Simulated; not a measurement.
# B2Na2P4K4, a composed functional: a self-consistent calculation at fixed positions

Program: an electronic-structure code (development build), plane waves with its own PAW datasets. The cell is strained, with displaced atoms. It was generated, and needn't be a real material.

## Input

Lengths are in Å, energies in eV and positions fractional. Keys for the starting density, mixing and convergence are left out.

```yaml
crystal:
  lattice:
    - [-0.040229, 5.080345, -0.036087]
    - [6.289126, -2.590674, -0.000167]
    - [-0.053695, 2.615492, -10.40929]
  atoms:
    - { symbol: B, position: [0.504097, 0.999611, 0.998117] }
    - { symbol: Na, position: [0.298915, 0.458266, 0.86357] }
    - { symbol: Na, position: [0.707772, 0.540096, 0.130674] }
    - { symbol: P, position: [0.450944, 0.301688, 0.376285] }
    - { symbol: P, position: [0.529291, 0.689985, 0.628966] }
    - { symbol: K, position: [0.02705, 0.847721, 0.814226] }
    - { symbol: K, position: [0.975552, 0.157501, 0.179038] }
    - { symbol: B, position: [0.486987, 0.49426, 0.500739] }
    - { symbol: P, position: [0.341557, 0.757827, 0.097151] }
    - { symbol: P, position: [0.658745, 0.241364, 0.9121] }
    - { symbol: K, position: [0.181136, 0.766065, 0.407506] }
    - { symbol: K, position: [0.844125, 0.243205, 0.589272] }
kpoints:
  mp_grid: { grid: [4, 3, 2], shift: [0.0, 0.5, 0.5] }
magnetization:
  spin_polarized: false
scf:
  occupations: { method: fermi_dirac }
  lower_state_search: "off"
hamiltonian:
  pseudopotentials: { kind: paw }
  xc: { exchange: slater, correlation: lyp }
basis:
  ecutwfc: 420
```

## Result

- Free energy: -11961.0332 eV per cell, -996.7528 eV per atom (its zero depends on the PAW datasets)
- Energy extrapolated to zero smearing: -11961.0330 eV per cell
- Valence electrons: 80
- k-points at the start of the run: 12
- Spin: not polarised

Electrons near each atom are the smooth valence density's integral over a sphere (radii in Å: B 1.15, Na 1.40, P 1.39, K 1.40). The spheres may overlap, only waves up to 11 Å⁻¹ are summed, and the values aren't ionic charges.

| Atom | Electrons |
|---|---|
| B 1 | 2.96 |
| Na 2 | 8.31 |
| Na 3 | 8.31 |
| P 4 | 4.63 |
| P 5 | 4.58 |
| K 6 | 7.81 |
| K 7 | 7.81 |
| B 8 | 3.01 |
| P 9 | 4.56 |
| P 10 | 4.65 |
| K 11 | 7.82 |
| K 12 | 7.82 |

Long-wave Fourier components of the smooth valence density, as its integral over the cell times exp(-iG·r), in electrons:

| h k l | d, Å | Re | Im |
|---|---|---|---|
| 0 0 1 | 10.390 | 5.56 | 0.13 |
| 0 1 0 | 6.268 | -8.65 | -0.39 |
| 0 1 -1 | 5.368 | 0.12 | 0.24 |
| 0 1 1 | 5.367 | -1.95 | -0.39 |
| 0 0 2 | 5.195 | 2.36 | -0.50 |
| 1 -1 1 | 4.629 | 0.27 | 0.13 |
| 1 -1 0 | 4.602 | 0.27 | 0.72 |
| 1 0 1 | 4.580 | 0.80 | 1.42 |
| 1 0 0 | 4.554 | 0.93 | -1.06 |
| 0 1 -2 | 4.000 | 1.76 | -1.47 |
| 0 1 2 | 4.000 | -6.86 | -0.36 |
| 1 -1 2 | 3.933 | -1.06 | 0.11 |
| 1 0 2 | 3.903 | 12.4 | -0.49 |
| 1 -1 -1 | 3.884 | 10.5 | -1.34 |

This state isn't known to be the ground state.
